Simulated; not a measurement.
# S7SeY4K2Cu2, a composed functional: a self-consistent calculation at fixed positions

Program: an electronic-structure code (development build), plane waves with its own PAW datasets. The cell is a crystal's, with a point defect. It was generated, and needn't be a real material.

## Input

Lengths are in Å, energies in eV and positions fractional. Keys for the starting density, mixing and convergence are left out.

```yaml
crystal:
  lattice:
    - [3.913582, -0.023697, -0.035892]
    - [1.996846, -6.590952, -0.012009]
    - [0.124274, 0.012162, -13.708779]
  atoms:
    - { symbol: S, position: [0.225888, 0.468898, 0.364967] }
    - { symbol: S, position: [0.72033, 0.522911, 0.883713] }
    - { symbol: S, position: [0.731621, 0.554259, 0.610044] }
    - { symbol: Se, position: [0.273862, 0.492386, 0.100302] }
    - { symbol: "Y", position: [0.3896, 0.262415, 0.936685] }
    - { symbol: "Y", position: [0.631271, 0.724368, 0.454008] }
    - { symbol: "Y", position: [0.591817, 0.740781, 0.061974] }
    - { symbol: "Y", position: [0.373535, 0.25969, 0.571619] }
    - { symbol: S, position: [0.010045, 0.022911, 0.007059] }
    - { symbol: S, position: [0.063665, 0.005919, 0.515757] }
    - { symbol: K, position: [0.112384, 0.794993, 0.737778] }
    - { symbol: K, position: [0.909684, 0.233461, 0.255056] }
    - { symbol: S, position: [0.440858, 0.082408, 0.759011] }
    - { symbol: S, position: [0.561129, 0.864904, 0.225037] }
    - { symbol: Cu, position: [0.813441, 0.339656, 0.755693] }
    - { symbol: Cu, position: [0.183476, 0.662721, 0.241519] }
kpoints:
  mp_grid: { grid: [5, 3, 2], shift: [0.5, 0.0, 0.5] }
magnetization:
  spin_polarized: false
scf:
  occupations: { method: cold, width: 0.02 }
  lower_state_search: "off"
hamiltonian:
  pseudopotentials: { kind: paw }
  xc: { exchange: slater, correlation: none }
basis:
  ecutwfc: 420
```

## Result

- Free energy: -41646.5643 eV per cell, -2602.9103 eV per atom (its zero depends on the PAW datasets)
- Energy extrapolated to zero smearing: -41646.5643 eV per cell
- Valence electrons: 158
- k-points at the start of the run: 15
- Spin: not polarised

Electrons near each atom are the smooth valence density's integral over a sphere (radii in Å: S 1.32, Se 1.40, Y 1.40, K 1.40, Cu 1.40). The spheres may overlap, only waves up to 11 Å⁻¹ are summed, and the values aren't ionic charges.

| Atom | Electrons |
|---|---|
| S 1 | 5.41 |
| S 2 | 5.49 |
| S 3 | 5.44 |
| Se 4 | 15.42 |
| Y 5 | 8.98 |
| Y 6 | 8.91 |
| Y 7 | 9.20 |
| Y 8 | 8.85 |
| S 9 | 5.35 |
| S 10 | 5.38 |
| K 11 | 7.94 |
| K 12 | 7.88 |
| S 13 | 5.32 |
| S 14 | 5.44 |
| Cu 15 | 18.67 |
| Cu 16 | 19.03 |

Long-wave Fourier components of the smooth valence density, as its integral over the cell times exp(-iG·r), in electrons:

| h k l | d, Å | Re | Im |
|---|---|---|---|
| 0 0 1 | 13.707 | 10.7 | -4.04 |
| 0 0 2 | 6.854 | -19.4 | -14.7 |
| 0 1 0 | 6.579 | -30.6 | 0.96 |
| 0 1 -1 | 5.936 | -39.5 | -9.52 |
| 0 1 1 | 5.926 | 23.5 | 7.24 |
| 0 1 -2 | 4.751 | 3.15 | -5.81 |
| 0 1 2 | 4.741 | 17.2 | 6.55 |
| 0 0 3 | 4.569 | -6.67 | -5.96 |
| 1 1 0 | 3.763 | 10.9 | 3.08 |
| 0 1 -3 | 3.756 | 1.61 | -11.1 |
| 0 1 3 | 3.749 | 4.55 | 3.08 |
| 1 0 0 | 3.738 | 0.66 | -11.3 |
| 1 1 1 | 3.645 | 26.1 | 8.54 |
| 1 0 1 | 3.623 | -30.7 | -8.45 |

This state isn't known to be the ground state.
